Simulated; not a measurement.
# Pt5Sr, HSE06: a self-consistent calculation at fixed positions

Program: an electronic-structure code (development build), plane waves with its own PAW datasets. The cell is a known structure type with other elements put in, at an estimated volume. It was generated, and needn't be a real material.

## Input

Lengths are in Å, energies in eV and positions fractional. Keys for the starting density, mixing and convergence are left out.

```yaml
crystal:
  lattice:
    - [2.737515, 4.741512, 0.0]
    - [-2.737515, 4.741512, 0.0]
    - [0.0, 0.0, 4.468256]
  atoms:
    - { symbol: Pt, position: [0.3333, 0.3334, 0.0] }
    - { symbol: Pt, position: [0.6666, 0.6667, 0.0] }
    - { symbol: Pt, position: [0.5, 0.5, 0.5] }
    - { symbol: Pt, position: [0.5, 0.0, 0.5] }
    - { symbol: Pt, position: [0.0, 0.5, 0.5] }
    - { symbol: Sr, position: [0.0, 0.0, 0.0] }
kpoints:
  mp_grid: { grid: [2, 2, 2], shift: [0, 0, 0] }
magnetization:
  spin_polarized: false
scf:
  occupations: { method: methfessel_paxton, width: 0.0115 }
hamiltonian:
  pseudopotentials: { kind: paw }
  xc: hse06
basis:
  ecutwfc: 420
```

## Result

The hybrid ran on the mesh above. Its free energy and density were then corrected to a 4×4×4 mesh, by adding the change that a PBE run showed between the two meshes.

- Free energy: -66176.1085 eV per cell, -11029.3514 eV per atom (its zero depends on the PAW datasets)
- Valence electrons: 100
- k-points at the start of the run: 6
- Spin: not polarised

Electrons near each atom are the smooth valence density's integral over a sphere (radii in Å: Pt 1.40, Sr 1.40). The spheres may overlap, only waves up to 11 Å⁻¹ are summed, and the values aren't ionic charges.

| Atom | Electrons |
|---|---|
| Pt 1 | 17.01 |
| Pt 2 | 17.01 |
| Pt 3 | 17.01 |
| Pt 4 | 17.03 |
| Pt 5 | 17.03 |
| Sr 6 | 8.03 |

Long-wave Fourier components of the smooth valence density, as its integral over the cell times exp(-iG·r), in electrons:

| h k l | d, Å | Re | Im |
|---|---|---|---|
| 0 1 0 | 4.742 | -22.2 | 0.00 |
| 1 0 0 | 4.742 | -22.2 | 0.00 |
| 1 1 0 | 4.742 | -22.2 | 0.00 |
| 0 0 1 | 4.468 | -7.37 | 0.00 |
| 0 1 1 | 3.252 | 4.98 | 0.00 |
| 0 1 -1 | 3.252 | 4.98 | 0.00 |
| 1 0 1 | 3.252 | 4.98 | 0.00 |
| 1 0 -1 | 3.252 | 4.98 | 0.00 |
| 1 1 1 | 3.252 | 5.05 | 0.00 |
| 1 1 -1 | 3.252 | 5.05 | 0.00 |
| 1 -1 0 | 2.737 | 13.8 | 0.01 |
| 1 2 0 | 2.737 | 13.8 | -0.01 |
| 2 1 0 | 2.737 | 13.8 | 0.01 |
| 0 2 0 | 2.371 | 19.8 | 0.01 |

This state isn't known to be the ground state.
